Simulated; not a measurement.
# NaBeH3, LC-ωPBE: a self-consistent calculation at fixed positions

Program: an electronic-structure code (development build), plane waves with its own PAW datasets. The cell is strained, with displaced atoms. It was generated, and needn't be a real material.

## Input

Lengths are in Å, energies in eV and positions fractional. Keys for the starting density, mixing and convergence are left out.

```yaml
crystal:
  lattice:
    - [3.192723, -0.018206, 0.008187]
    - [-0.018206, 3.124129, 0.077843]
    - [0.008187, 0.077843, 3.2141]
  atoms:
    - { symbol: Na, position: [0.512209, 0.500509, 0.475747] }
    - { symbol: Be, position: [0.989229, 0.019495, 0.003965] }
    - { symbol: H, position: [0.013045, 0.004435, 0.520224] }
    - { symbol: H, position: [0.505309, 0.009977, 0.006517] }
    - { symbol: H, position: [0.998471, 0.511883, 0.007587] }
kpoints:
  mp_grid: { grid: [3, 4, 3], shift: [0, 0, 0] }
magnetization:
  spin_polarized: false
scf:
  occupations: { method: fermi_dirac, width: 0.0117 }
hamiltonian:
  pseudopotentials: { kind: paw }
  xc: lc_wpbe
basis:
  ecutwfc: 420
```

## Result

The hybrid ran on the mesh above. Its free energy and density were then corrected to a 6×6×6 mesh, by adding the change that a PBE run showed between the two meshes.

- Free energy: -1629.1629 eV per cell, -325.8326 eV per atom (its zero depends on the PAW datasets)
- Valence electrons: 14
- k-points at the start of the run: 19
- Spin: not polarised

Electrons near each atom are the smooth valence density's integral over a sphere (radii in Å: Na 1.40, Be 1.31, H 0.66). The spheres may overlap, only waves up to 11 Å⁻¹ are summed, and the values aren't ionic charges.

| Atom | Electrons |
|---|---|
| Na 1 | 8.60 |
| Be 2 | 2.42 |
| H 3 | 0.74 |
| H 4 | 0.75 |
| H 5 | 0.76 |

Long-wave Fourier components of the smooth valence density, as its integral over the cell times exp(-iG·r), in electrons:

| h k l | d, Å | Re | Im |
|---|---|---|---|
| 0 0 1 | 3.211 | -5.33 | -1.03 |
| 1 0 0 | 3.192 | -5.40 | 0.56 |
| 0 1 0 | 3.121 | -5.40 | -0.08 |
| 0 1 1 | 2.295 | 5.32 | 0.95 |
| 1 0 1 | 2.270 | 5.34 | 0.62 |
| 1 0 -1 | 2.258 | 5.16 | -1.29 |
| 1 -1 0 | 2.245 | 5.27 | -0.46 |
| 1 1 0 | 2.219 | 5.23 | -0.42 |
| 0 1 -1 | 2.185 | 5.12 | -0.96 |
| 1 -1 -1 | 1.868 | -6.29 | 1.01 |
| 1 1 1 | 1.859 | -6.36 | -0.12 |
| 1 -1 1 | 1.813 | -6.22 | -0.29 |
| 1 1 -1 | 1.793 | -6.03 | 1.14 |
| 0 0 2 | 1.606 | 5.12 | 1.15 |

This state isn't known to be the ground state.
